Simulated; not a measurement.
# Li3LaBi2, a composed functional: a self-consistent calculation at fixed positions

Program: an electronic-structure code (development build), plane waves with its own PAW datasets. The cell is strained, with displaced atoms. It was generated, and needn't be a real material.

## Input

Lengths are in Å, energies in eV and positions fractional. Keys for the starting density, mixing and convergence are left out.

```yaml
crystal:
  lattice:
    - [4.807781, 0.003126, 0.000298]
    - [-2.401183, 4.174887, -0.002856]
    - [0.000479, -0.005016, 7.720897]
  atoms:
    - { symbol: Li, position: [0.325144, 0.659019, 0.63985] }
    - { symbol: Li, position: [0.660725, 0.329758, 0.35171] }
    - { symbol: Li, position: [0.00448, 0.006982, 0.494265] }
    - { symbol: La, position: [0.00138, 0.99468, 0.997418] }
    - { symbol: Bi, position: [0.342008, 0.670401, 0.2605] }
    - { symbol: Bi, position: [0.668576, 0.324361, 0.750006] }
kpoints:
  mp_grid: { grid: [3, 3, 1], shift: [0, 0, 0] }
magnetization:
  spin_polarized: false
scf:
  occupations: { method: fermi_dirac }
hamiltonian:
  pseudopotentials: { kind: paw }
  xc: { exchange: pbe, correlation: pbe, exx: { coeff: 0.274 } }
basis:
  ecutwfc: 420
```

## Result

The hybrid ran on the mesh above. Its free energy and density were then corrected to a 4×4×3 mesh, by adding the change that a PBE run showed between the two meshes.

- Free energy: -31667.8812 eV per cell, -5277.9802 eV per atom (its zero depends on the PAW datasets)
- Valence electrons: 50
- k-points at the start of the run: 5
- Spin: not polarised

Electrons near each atom are the smooth valence density's integral over a sphere (radii in Å: Li 1.40, La 1.40, Bi 1.40). The spheres may overlap, only waves up to 11 Å⁻¹ are summed, and the values aren't ionic charges.

| Atom | Electrons |
|---|---|
| Li 1 | 2.64 |
| Li 2 | 2.64 |
| Li 3 | 2.42 |
| La 4 | 8.03 |
| Bi 5 | 13.01 |
| Bi 6 | 13.00 |

Long-wave Fourier components of the smooth valence density, as its integral over the cell times exp(-iG·r), in electrons:

| h k l | d, Å | Re | Im |
|---|---|---|---|
| 0 0 1 | 7.721 | 2.22 | -0.01 |
| 0 1 0 | 4.176 | -3.92 | -0.13 |
| 1 0 0 | 4.169 | -4.97 | 0.15 |
| 1 -1 0 | 4.165 | -4.93 | 0.32 |
| 0 0 2 | 3.860 | -13.3 | 1.61 |
| 0 1 -1 | 3.675 | -9.48 | -0.55 |
| 0 1 1 | 3.671 | 19.1 | -0.11 |
| 1 0 -1 | 3.669 | 18.5 | -0.03 |
| 1 0 1 | 3.668 | -8.87 | 1.39 |
| 1 -1 1 | 3.667 | 18.4 | -1.70 |
| 1 -1 -1 | 3.664 | -8.91 | -0.07 |
| 0 1 -2 | 2.837 | 10.4 | 0.47 |
| 1 0 -2 | 2.833 | 15.5 | -0.13 |
| 0 1 2 | 2.833 | 14.7 | 0.29 |

This state isn't known to be the ground state.
